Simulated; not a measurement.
# RuTm, PBE +U with spin-orbit coupling: a self-consistent calculation at fixed positions

Program: an electronic-structure code (development build), plane waves with its own PAW datasets. The cell is a known structure type with other elements put in, at an estimated volume. It was generated, and needn't be a real material.

## Input

Lengths are in Å, energies in eV and positions fractional. Keys for the starting density, mixing and convergence are left out.

```yaml
crystal:
  lattice:
    - [0.0, 2.785041, 2.785041]
    - [2.785041, 0.0, 2.785041]
    - [2.785041, 2.785041, 0.0]
  atoms:
    - { symbol: Ru, position: [0.0, 0.0, 0.0], spin: 2, spin_axis: [0.70711, 0.70711, 0.0] }
    - { symbol: Tm, position: [0.5, 0.5, 0.5], spin: 2, spin_axis: [0.70711, 0.70711, 0.0] }
kpoints:
  mp_grid: { grid: [6, 6, 6], shift: [0.0, 0.0, 0.0] }
magnetization:
  noncollinear: true
  spin_orbit: true
scf:
  occupations: { method: fermi_dirac, width: 0.0193 }
hamiltonian:
  pseudopotentials: { kind: paw_fr }
  xc: pbe
  hubbard:
    projectors: all-electron-ortho-atomic
    sites: [{ species: Ru, l: d, u_eff: 3.99 }]
basis:
  ecutwfc: 420
```

## Result

- Free energy: -18802.9628 eV per cell, -9401.4814 eV per atom (its zero depends on the PAW datasets)
- Energy extrapolated to zero smearing: -18802.9569 eV per cell
- Valence electrons: 39
- k-points at the start of the run: 46
- Spin: spinor wavefunctions
- Total spin moment of the cell: about (1.8, 1.8, 0.0) μB

Electrons near each atom are the smooth valence density's integral over a sphere (radii in Å: Ru 1.40, Tm 1.40). The spheres may overlap, only waves up to 11 Å⁻¹ are summed, and the values aren't ionic charges. The spin moments are the program's own, under a smooth weight round each atom that overlaps its neighbours', so an atom can show some of a neighbour's spin and they needn't add up to the total.

| Atom | Electrons | Spin moment (x, y, z), μB |
|---|---|---|
| Ru 1 | 15.12 | 0.95, 0.95, 0.00 |
| Tm 2 | 20.95 | 0.79, 0.79, 0.00 |

Eigenvalues of the Hubbard occupation matrices (spin and orbital together):

- Ru 1 4d: 0.33 0.36 0.37 0.90 0.90 0.91 0.91 0.92 0.93 0.93

Long-wave Fourier components of the smooth valence density, as its integral over the cell times exp(-iG·r), in electrons:

| h k l | d, Å | Re | Im |
|---|---|---|---|
| 0 1 0 | 3.216 | -6.00 | 0.00 |
| 1 0 0 | 3.216 | -6.00 | 0.00 |
| 0 0 1 | 3.216 | -6.01 | 0.00 |
| 1 1 1 | 3.216 | -6.01 | 0.00 |
| 0 1 1 | 2.785 | 24.0 | 0.00 |
| 1 0 1 | 2.785 | 24.0 | 0.00 |
| 1 1 0 | 2.785 | 24.0 | 0.00 |
| 1 -1 0 | 1.969 | 17.1 | 0.00 |
| 0 1 -1 | 1.969 | 17.1 | 0.00 |
| 1 0 -1 | 1.969 | 17.1 | 0.00 |
| 1 1 2 | 1.969 | 17.1 | 0.00 |
| 1 2 1 | 1.969 | 17.1 | 0.00 |
| 2 1 1 | 1.969 | 17.1 | 0.00 |
| 1 -1 1 | 1.679 | -5.33 | 0.00 |

A later search on this cell and these settings reached a lower state, so the state above isn't the ground state. An open f shell has many self-consistent states, and a run often ends in a higher one.
